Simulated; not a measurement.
# K2Ce2S4, PBE +U: a self-consistent calculation at fixed positions

Program: an electronic-structure code (development build), plane waves with its own PAW datasets. The cell is a known structure type with other elements put in, at an estimated volume. It was generated, and needn't be a real material.

## Input

Lengths are in Å, energies in eV and positions fractional. Keys for the starting density, mixing and convergence are left out.

```yaml
crystal:
  lattice:
    - [4.09039943, 7.08477297, 0.0]
    - [-2.04519971, 3.54238648, 0.0]
    - [0.0, -2.36159099, 7.24815334]
  atoms:
    - { symbol: K, position: [0.0, 0.0, 0.0], spin: 0.0 }
    - { symbol: K, position: [0.5, 0.0, 0.0], spin: 0.0 }
    - { symbol: Ce, position: [0.25, 0.5, 0.5], spin: 1.0 }
    - { symbol: Ce, position: [0.75, 0.5, 0.5], spin: -1.0 }
    - { symbol: S, position: [0.1176, 0.2352, 0.7056], spin: 0.0 }
    - { symbol: S, position: [0.6176, 0.2352, 0.7056], spin: 0.0 }
    - { symbol: S, position: [0.3824, 0.7648, 0.2944], spin: 0.0 }
    - { symbol: S, position: [0.8824, 0.7648, 0.2944], spin: 0.0 }
kpoints:
  mp_grid: { grid: [3, 5, 3], shift: [0.5, 0.0, 0.0] }
magnetization:
  spin_polarized: true
scf:
  occupations: { method: fermi_dirac, width: 0.0181 }
hamiltonian:
  pseudopotentials: { kind: paw }
  xc: pbe
  hubbard:
    projectors: all-electron-ortho-atomic
    sites:
      - { species: Ce, l: f, u_eff: 4.48 }
      - { species: S, l: p, u_eff: 0.0 }
    v: [{ species: [Ce, S], l: [f, p], v: 1.48, r_cut: 3.351 }]
basis:
  ecutwfc: 420
```

## Result

- Free energy: -19848.6328 eV per cell, -2481.0791 eV per atom (its zero depends on the PAW datasets)
- Energy extrapolated to zero smearing: -19848.6328 eV per cell
- Valence electrons: 66
- k-points at the start of the run: 23
- Spin: collinear
- Total spin moment of the cell: about 0.0 μB

Electrons near each atom are the smooth valence density's integral over a sphere (radii in Å: K 1.40, Ce 1.40, S 1.32). The spheres may overlap, only waves up to 11 Å⁻¹ are summed, and the values aren't ionic charges. The spin moments are the program's own, from other spheres that don't overlap.

| Atom | Electrons | Spin moment, μB |
|---|---|---|
| K 1 | 7.86 | 0.00 |
| K 2 | 7.86 | 0.00 |
| Ce 3 | 9.37 | 0.97 |
| Ce 4 | 9.37 | -0.97 |
| S 5 | 5.43 | -0.01 |
| S 6 | 5.43 | 0.01 |
| S 7 | 5.43 | -0.01 |
| S 8 | 5.43 | 0.01 |

Long-wave Fourier components of the smooth valence density, as its integral over the cell times exp(-iG·r), in electrons:

| h k l | d, Å | Re | Im |
|---|---|---|---|
| 0 0 1 | 7.248 | -9.93 | 0.00 |
| 0 0 2 | 3.624 | 11.7 | 0.00 |
| 2 0 0 | 3.496 | 1.28 | 0.00 |
| 0 1 0 | 3.496 | 1.28 | 0.00 |
| 2 1 -1 | 3.496 | 1.28 | 0.00 |
| 2 0 -1 | 3.368 | 9.39 | 0.00 |
| 0 1 -1 | 3.368 | 9.39 | 0.00 |
| 2 1 0 | 3.368 | 9.39 | 0.00 |
| 2 0 1 | 2.968 | 29.0 | 0.00 |
| 0 1 1 | 2.968 | 29.0 | 0.00 |
| 2 1 -2 | 2.968 | 29.0 | 0.00 |
| 2 0 -2 | 2.747 | 5.47 | 0.00 |
| 0 1 -2 | 2.747 | 5.47 | 0.00 |
| 2 1 1 | 2.747 | 5.47 | 0.00 |

This state isn't known to be the ground state. An open f shell has many self-consistent states, and a run often ends in a higher one.
